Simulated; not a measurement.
# Se2Re, HSE06: a self-consistent calculation at fixed positions

Program: an electronic-structure code (development build), plane waves with its own PAW datasets. The cell is a known structure type with other elements put in, at an estimated volume. It was generated, and needn't be a real material.

## Input

Lengths are in Å, energies in eV and positions fractional. Keys for the starting density, mixing and convergence are left out.

```yaml
crystal:
  lattice:
    - [3.272886, 0.0, 0.0]
    - [-1.636443, 2.834407, 0.0]
    - [-1.636443, 0.944802, 6.426469]
  atoms:
    - { symbol: Se, position: [0.7497, 0.2503, 0.249] }
    - { symbol: Re, position: [0.3333, 0.6667, 0.0], spin: 2.0 }
    - { symbol: Se, position: [0.5833, 0.4167, 0.75] }
kpoints:
  mp_grid: { grid: [6, 6, 3], shift: [0, 0, 0] }
magnetization:
  spin_polarized: true
scf:
  occupations: { method: fermi_dirac }
hamiltonian:
  pseudopotentials: { kind: paw }
  xc: hse06
basis:
  ecutwfc: 420
```

## Result

- Free energy: -21810.5094 eV per cell, -7270.1698 eV per atom (its zero depends on the PAW datasets)
- Energy extrapolated to zero smearing: -21810.4871 eV per cell
- Valence electrons: 47
- k-points at the start of the run: 34
- Spin: collinear
- Total spin moment of the cell: about 0.9 μB

Electrons near each atom are the smooth valence density's integral over a sphere (radii in Å: Se 1.40, Re 1.40). The spheres may overlap, only waves up to 11 Å⁻¹ are summed, and the values aren't ionic charges. The spin moments are the program's own, from other spheres that don't overlap.

| Atom | Electrons | Spin moment, μB |
|---|---|---|
| Se 1 | 15.31 | 0.00 |
| Re 2 | 13.90 | 0.74 |
| Se 3 | 15.30 | 0.00 |

Long-wave Fourier components of the smooth valence density, as its integral over the cell times exp(-iG·r), in electrons:

| h k l | d, Å | Re | Im |
|---|---|---|---|
| 0 0 1 | 6.426 | 13.0 | 0.00 |
| 0 0 2 | 3.213 | -13.8 | -0.14 |
| 1 0 0 | 2.804 | -12.8 | 8.99 |
| 0 1 0 | 2.804 | -12.8 | -8.99 |
| 1 -1 -1 | 2.804 | -12.9 | -8.99 |
| 1 0 -1 | 2.719 | -8.74 | 2.49 |
| 0 1 1 | 2.719 | -8.74 | -2.49 |
| 1 -1 0 | 2.719 | -8.74 | -2.48 |
| 1 0 1 | 2.443 | 1.56 | -13.5 |
| 0 1 -1 | 2.443 | 1.56 | 13.5 |
| 1 -1 -2 | 2.443 | 1.54 | 13.5 |
| 1 0 -2 | 2.284 | 4.74 | -18.1 |
| 0 1 2 | 2.284 | 4.74 | 18.1 |
| 1 -1 1 | 2.284 | 4.73 | 18.1 |

This state isn't known to be the ground state.
